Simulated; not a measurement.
# ScInAg2, r2SCAN: a self-consistent calculation at fixed positions

Program: an electronic-structure code (development build), plane waves with its own PAW datasets. The cell is strained, with displaced atoms. It was generated, and needn't be a real material.

## Input

Lengths are in Å, energies in eV and positions fractional. Keys for the starting density, mixing and convergence are left out.

```yaml
crystal:
  lattice:
    - [-0.045417, 3.393115, 3.369257]
    - [3.308963, 0.018774, 3.305066]
    - [3.353508, 3.373469, -0.025771]
  atoms:
    - { symbol: Sc, position: [0.427524, 0.543964, 0.534331] }
    - { symbol: In, position: [0.036402, 0.992923, 0.993433] }
    - { symbol: Ag, position: [0.226354, 0.243772, 0.281217] }
    - { symbol: Ag, position: [0.763962, 0.786682, 0.71118] }
kpoints:
  mp_grid: { grid: [5, 5, 5], shift: [0.5, 0.5, 0.0] }
magnetization:
  spin_polarized: false
scf:
  occupations: { method: fermi_dirac }
  lower_state_search: "off"
hamiltonian:
  pseudopotentials: { kind: paw }
  xc: r2scan
basis:
  ecutwfc: 500
```

## Result

- Free energy: -22961.2168 eV per cell, -5740.3042 eV per atom (its zero depends on the PAW datasets)
- Energy extrapolated to zero smearing: -22961.1884 eV per cell
- Valence electrons: 62
- k-points at the start of the run: 63
- Spin: not polarised

Electrons near each atom are the smooth valence density's integral over a sphere (radii in Å: Sc 1.40, In 1.40, Ag 1.40). The spheres may overlap, only waves up to 11 Å⁻¹ are summed, and the values aren't ionic charges.

| Atom | Electrons |
|---|---|
| Sc 1 | 9.54 |
| In 2 | 11.60 |
| Ag 3 | 18.23 |
| Ag 4 | 18.22 |

Long-wave Fourier components of the smooth valence density, as the integral over the cell of the density times exp(-iG·r), in electrons:

| h k l | d, Å | Re | Im |
|---|---|---|---|
| 1 0 0 | 3.929 | 5.67 | -5.39 |
| 0 0 1 | 3.898 | -4.66 | 1.87 |
| 1 1 1 | 3.858 | 0.55 | -0.99 |
| 0 1 0 | 3.829 | 5.80 | 2.09 |
| 1 0 1 | 3.374 | -12.3 | -1.37 |
| 0 1 1 | 3.353 | -12.8 | -0.63 |
| 1 1 0 | 3.349 | -11.4 | 1.45 |
| 1 0 -1 | 2.402 | 29.3 | 1.67 |
| 2 1 1 | 2.390 | 30.5 | -0.35 |
| 1 -1 0 | 2.378 | 29.8 | 4.29 |
| 1 1 2 | 2.378 | 30.9 | -2.20 |
| 0 1 -1 | 2.363 | 29.8 | -2.56 |
| 1 2 1 | 2.338 | 30.1 | -4.78 |
| 2 0 1 | 2.043 | 0.97 | -4.70 |

This state isn't known to be the ground state.
